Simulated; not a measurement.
# Er2Cl2B4W4, PBE: a self-consistent calculation at fixed positions

Program: an electronic-structure code (development build), plane waves with its own PAW datasets. The cell is disordered. It was generated, and needn't be a real material.

## Input

Lengths are in Å, energies in eV and positions fractional. Keys for the starting density, mixing and convergence are left out.

```yaml
crystal:
  lattice:
    - [5.953562, 0.709547, -0.540932]
    - [1.230279, 5.143432, 1.10521]
    - [-1.144242, -0.68575, 5.913601]
  atoms:
    - { symbol: Er, position: [0.535273, 0.604198, 0.246284] }
    - { symbol: Er, position: [0.186777, 0.628652, 0.760048] }
    - { symbol: Cl, position: [0.265489, 0.87583, 0.447383] }
    - { symbol: Cl, position: [0.492954, 0.854918, 0.776137] }
    - { symbol: B, position: [0.744172, 0.833704, 0.648504] }
    - { symbol: B, position: [0.606284, 0.154542, 0.800306] }
    - { symbol: W, position: [0.845634, 0.075772, 0.407055] }
    - { symbol: W, position: [0.28612, 0.120904, 0.999639] }
    - { symbol: B, position: [0.941089, 0.647777, 0.346811] }
    - { symbol: B, position: [0.704349, 0.918064, 0.069503] }
    - { symbol: W, position: [0.865645, 0.502822, 0.982442] }
    - { symbol: W, position: [0.296232, 0.295645, 0.418784] }
kpoints:
  mp_grid: { grid: [4, 4, 3], shift: [0.5, 0.5, 0.0] }
magnetization:
  spin_polarized: false
scf:
  occupations: { method: fermi_dirac }
  lower_state_search: "off"
hamiltonian:
  pseudopotentials: { kind: paw }
  xc: pbe
basis:
  ecutwfc: 420
```

## Result

- Free energy: -68478.4677 eV per cell, -5706.5390 eV per atom (its zero depends on the PAW datasets)
- Energy extrapolated to zero smearing: -68478.0115 eV per cell
- Valence electrons: 126
- k-points at the start of the run: 24
- Spin: not polarised

Electrons near each atom are the smooth valence density's integral over a sphere (radii in Å: Er 1.40, Cl 1.28, B 1.15, W 1.40). The spheres may overlap, only waves up to 11 Å⁻¹ are summed, and the values aren't ionic charges.

| Atom | Electrons |
|---|---|
| Er 1 | 20.51 |
| Er 2 | 20.53 |
| Cl 3 | 6.91 |
| Cl 4 | 7.31 |
| B 5 | 3.04 |
| B 6 | 2.82 |
| W 7 | 12.51 |
| W 8 | 12.58 |
| B 9 | 2.92 |
| B 10 | 3.18 |
| W 11 | 12.58 |
| W 12 | 12.54 |

Long-wave Fourier components of the smooth valence density, as its integral over the cell times exp(-iG·r), in electrons:

| h k l | d, Å | Re | Im |
|---|---|---|---|
| 0 0 1 | 5.736 | 0.69 | -5.84 |
| 1 0 0 | 5.405 | -9.35 | -16.2 |
| 0 1 0 | 5.059 | -13.9 | 12.9 |
| 1 0 -1 | 4.769 | -17.2 | -12.3 |
| 1 1 0 | 4.572 | -1.47 | -2.22 |
| 0 1 1 | 4.124 | -18.8 | 3.31 |
| 1 1 -1 | 3.828 | 5.47 | -7.88 |
| 0 1 -1 | 3.532 | 0.54 | 1.11 |
| 1 0 1 | 3.424 | 14.8 | 17.3 |
| 1 1 1 | 3.367 | -34.1 | -21.7 |
| 1 -1 -1 | 3.197 | -9.28 | 19.9 |
| 1 -1 0 | 3.182 | 1.92 | 7.54 |
| 1 0 -2 | 2.955 | 10.7 | 0.21 |
| 0 0 2 | 2.868 | -9.66 | 17.5 |

This state isn't known to be the ground state.
